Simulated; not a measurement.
# Au3Y3In3, a composed functional: a self-consistent calculation at fixed positions

Program: an electronic-structure code (development build), plane waves with its own PAW datasets. The cell is disordered. It was generated, and needn't be a real material.

## Input

Lengths are in Å, energies in eV and positions fractional. Keys for the starting density, mixing and convergence are left out.

```yaml
crystal:
  lattice:
    - [6.328028, 0.385995, 0.588937]
    - [0.681239, 4.744637, 0.427093]
    - [-0.537886, -1.09712, 7.430978]
  atoms:
    - { symbol: Au, position: [0.589701, 0.028339, 0.67183] }
    - { symbol: Au, position: [0.098061, 0.398101, 0.800657] }
    - { symbol: "Y", position: [0.933339, 0.569155, 0.183706] }
    - { symbol: "Y", position: [0.451304, 0.44232, 0.360355] }
    - { symbol: "Y", position: [0.510672, 0.550396, 0.928942] }
    - { symbol: Au, position: [0.876002, 0.037305, 0.931238] }
    - { symbol: In, position: [0.21136, 0.851087, 0.657673] }
    - { symbol: In, position: [0.900008, 0.128356, 0.447636] }
    - { symbol: In, position: [0.23275, 0.986528, 0.19383] }
kpoints:
  mp_grid: { grid: [3, 4, 3], shift: [0.5, 0.0, 0.5] }
magnetization:
  spin_polarized: false
scf:
  occupations: { method: fermi_dirac, width: 0.0732 }
  lower_state_search: "off"
hamiltonian:
  pseudopotentials: { kind: paw }
  xc: { exchange: pbe, correlation: pbe }
basis:
  ecutwfc: 420
```

## Result

- Free energy: -67789.3018 eV per cell, -7532.1446 eV per atom (its zero depends on the PAW datasets)
- Energy extrapolated to zero smearing: -67789.2498 eV per cell
- Valence electrons: 129
- k-points at the start of the run: 19
- Spin: not polarised

Electrons near each atom are the smooth valence density's integral over a sphere (radii in Å: Au 1.40, Y 1.40, In 1.40). The spheres may overlap, only waves up to 11 Å⁻¹ are summed, and the values aren't ionic charges.

| Atom | Electrons |
|---|---|
| Au 1 | 17.89 |
| Au 2 | 17.89 |
| Y 3 | 8.92 |
| Y 4 | 8.87 |
| Y 5 | 8.84 |
| Au 6 | 17.90 |
| In 7 | 11.68 |
| In 8 | 11.64 |
| In 9 | 11.66 |

Long-wave Fourier components of the smooth valence density, as its integral over the cell times exp(-iG·r), in electrons:

| h k l | d, Å | Re | Im |
|---|---|---|---|
| 0 0 1 | 7.512 | 5.99 | 22.4 |
| 1 0 0 | 6.225 | 15.3 | -2.81 |
| 1 0 1 | 4.855 | 10.3 | 1.91 |
| 1 0 -1 | 4.733 | 13.9 | 3.35 |
| 0 1 0 | 4.695 | 19.4 | -11.0 |
| 1 1 0 | 4.195 | 12.2 | 4.34 |
| 0 1 -1 | 4.113 | -11.9 | -6.41 |
| 0 1 1 | 3.861 | -3.79 | 11.3 |
| 0 0 2 | 3.756 | -14.7 | 5.17 |
| 1 1 -1 | 3.736 | 11.1 | 7.79 |
| 1 1 1 | 3.594 | -13.8 | -12.1 |
| 1 -1 0 | 3.419 | -5.60 | 18.5 |
| 1 0 2 | 3.253 | -7.86 | 29.7 |
| 1 -1 1 | 3.191 | -12.2 | -10.3 |

This state isn't known to be the ground state.
